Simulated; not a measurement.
# Cs2Lu2Cd2Te6, r2SCAN: a self-consistent calculation at fixed positions

Program: an electronic-structure code (development build), plane waves with its own PAW datasets. The cell is strained, with displaced atoms. It was generated, and needn't be a real material.

## Input

Lengths are in Å, energies in eV and positions fractional. Keys for the starting density, mixing and convergence are left out.

```yaml
crystal:
  lattice:
    - [4.396904, 0.076723, 0.111027]
    - [2.053078, -8.247024, -0.004225]
    - [-0.291608, -0.082807, -11.407901]
  atoms:
    - { symbol: Cs, position: [0.710132, 0.513289, 0.251906] }
    - { symbol: Cs, position: [0.279884, 0.500959, 0.74301] }
    - { symbol: Lu, position: [0.010694, 0.008822, 0.509872] }
    - { symbol: Lu, position: [0.012051, 0.994277, 0.008503] }
    - { symbol: Cd, position: [0.476683, 0.098497, 0.230858] }
    - { symbol: Cd, position: [0.555466, 0.924514, 0.75333] }
    - { symbol: Te, position: [0.365561, 0.237777, 0.452217] }
    - { symbol: Te, position: [0.638825, 0.751252, 0.947982] }
    - { symbol: Te, position: [0.650291, 0.758376, 0.535601] }
    - { symbol: Te, position: [0.35889, 0.244106, 0.033249] }
    - { symbol: Te, position: [0.093026, 0.869705, 0.246863] }
    - { symbol: Te, position: [0.952299, 0.119135, 0.740851] }
kpoints:
  mp_grid: { grid: [4, 2, 2], shift: [0.0, 0.0, 0.0] }
magnetization:
  spin_polarized: false
scf:
  occupations: { method: fermi_dirac, width: 0.0196 }
  lower_state_search: "off"
hamiltonian:
  pseudopotentials: { kind: paw }
  xc: r2scan
basis:
  ecutwfc: 500
```

## Result

- Free energy: -99378.4284 eV per cell, -8281.5357 eV per atom (its zero depends on the PAW datasets)
- Energy extrapolated to zero smearing: -99378.4284 eV per cell
- Valence electrons: 204
- k-points at the start of the run: 12
- Spin: not polarised

Electrons near each atom are the smooth valence density's integral over a sphere (radii in Å: Cs 1.40, Lu 1.40, Cd 1.40, Te 1.40). The spheres may overlap, only waves up to 11 Å⁻¹ are summed, and the values aren't ionic charges.

| Atom | Electrons |
|---|---|
| Cs 1 | 6.69 |
| Cs 2 | 6.69 |
| Lu 3 | 22.82 |
| Lu 4 | 22.78 |
| Cd 5 | 18.84 |
| Cd 6 | 18.88 |
| Te 7 | 14.26 |
| Te 8 | 14.26 |
| Te 9 | 14.23 |
| Te 10 | 14.29 |
| Te 11 | 14.25 |
| Te 12 | 14.33 |

Long-wave Fourier components of the smooth valence density, as its integral over the cell times exp(-iG·r), in electrons:

| h k l | d, Å | Re | Im |
|---|---|---|---|
| 0 0 1 | 11.396 | 1.58 | 0.92 |
| 0 1 0 | 8.281 | 87.1 | -1.27 |
| 0 1 1 | 6.741 | -12.0 | 3.08 |
| 0 1 -1 | 6.658 | 14.0 | -1.08 |
| 0 0 2 | 5.698 | 16.1 | -6.47 |
| 0 1 2 | 4.723 | 4.73 | -8.68 |
| 0 1 -2 | 4.666 | 11.7 | 8.04 |
| 1 0 0 | 4.281 | -2.05 | -2.25 |
| 1 1 0 | 4.208 | -4.53 | -0.10 |
| 0 2 0 | 4.141 | 16.5 | -4.96 |
| 1 0 -1 | 4.079 | 15.1 | -4.24 |
| 1 1 -1 | 4.007 | -16.6 | 4.55 |
| 1 0 1 | 3.940 | -20.6 | 0.62 |
| 0 2 1 | 3.908 | -5.29 | 8.15 |

This state isn't known to be the ground state.
